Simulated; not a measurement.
# P2Eu2Au2, r2SCAN0: a self-consistent calculation at fixed positions

Program: an electronic-structure code (development build), plane waves with its own PAW datasets. The cell is strained, with displaced atoms. It was generated, and needn't be a real material.

## Input

Lengths are in Å, energies in eV and positions fractional. Keys for the starting density, mixing and convergence are left out.

```yaml
crystal:
  lattice:
    - [4.437593, -0.000166, 0.010758]
    - [-2.21894, 3.862095, -0.013391]
    - [0.020598, -0.017714, 8.565827]
  atoms:
    - { symbol: P, position: [0.364097, 0.672499, 0.234057] }
    - { symbol: P, position: [0.700414, 0.323337, 0.768491] }
    - { symbol: Eu, position: [0.024451, 0.035119, 0.005067], spin: 7.0 }
    - { symbol: Eu, position: [0.038676, 0.062276, 0.509768], spin: 7.0 }
    - { symbol: Au, position: [0.295964, 0.614004, 0.746294] }
    - { symbol: Au, position: [0.624078, 0.284855, 0.20976] }
kpoints:
  mp_grid: { grid: [5, 5, 2], shift: [0, 0, 0] }
magnetization:
  spin_polarized: true
scf:
  occupations: { method: fermi_dirac }
hamiltonian:
  pseudopotentials: { kind: paw }
  xc: r2scan0
basis:
  ecutwfc: 500
```

## Result

- Free energy: -45400.2912 eV per cell, -7566.7152 eV per atom (its zero depends on the PAW datasets)
- Energy extrapolated to zero smearing: -45400.2905 eV per cell
- Valence electrons: 82
- k-points at the start of the run: 26
- Spin: collinear
- Total spin moment of the cell: about 14.0 μB

Electrons near each atom are the smooth valence density's integral over a sphere (radii in Å: P 1.39, Eu 1.40, Au 1.40). The spheres may overlap, only waves up to 11 Å⁻¹ are summed, and the values aren't ionic charges. The spin moments are the program's own, from other spheres that don't overlap.

| Atom | Electrons | Spin moment, μB |
|---|---|---|
| P 1 | 4.56 | -0.05 |
| P 2 | 4.60 | -0.04 |
| Eu 3 | 14.86 | 6.90 |
| Eu 4 | 14.78 | 6.92 |
| Au 5 | 18.02 | -0.02 |
| Au 6 | 18.01 | -0.02 |

Long-wave Fourier components of the smooth valence density, as its integral over the cell times exp(-iG·r), in electrons:

| h k l | d, Å | Re | Im |
|---|---|---|---|
| 0 0 1 | 8.566 | 5.08 | 1.00 |
| 0 0 2 | 4.283 | -9.11 | -10.2 |
| 0 1 0 | 3.862 | 6.11 | -11.6 |
| 1 -1 0 | 3.848 | 7.02 | 4.09 |
| 1 0 0 | 3.848 | 6.31 | -7.70 |
| 0 1 -1 | 3.526 | 16.6 | 5.16 |
| 1 -1 1 | 3.518 | -20.9 | -3.20 |
| 0 1 1 | 3.515 | -16.8 | -8.62 |
| 1 0 1 | 3.513 | 15.4 | 10.3 |
| 1 0 -1 | 3.507 | -20.0 | -2.82 |
| 1 -1 -1 | 3.502 | 17.3 | -4.78 |
| 0 1 -2 | 2.874 | 34.9 | -3.26 |
| 1 -1 2 | 2.871 | 26.8 | 0.98 |
| 1 0 2 | 2.865 | 32.4 | 2.30 |

This state isn't known to be the ground state.
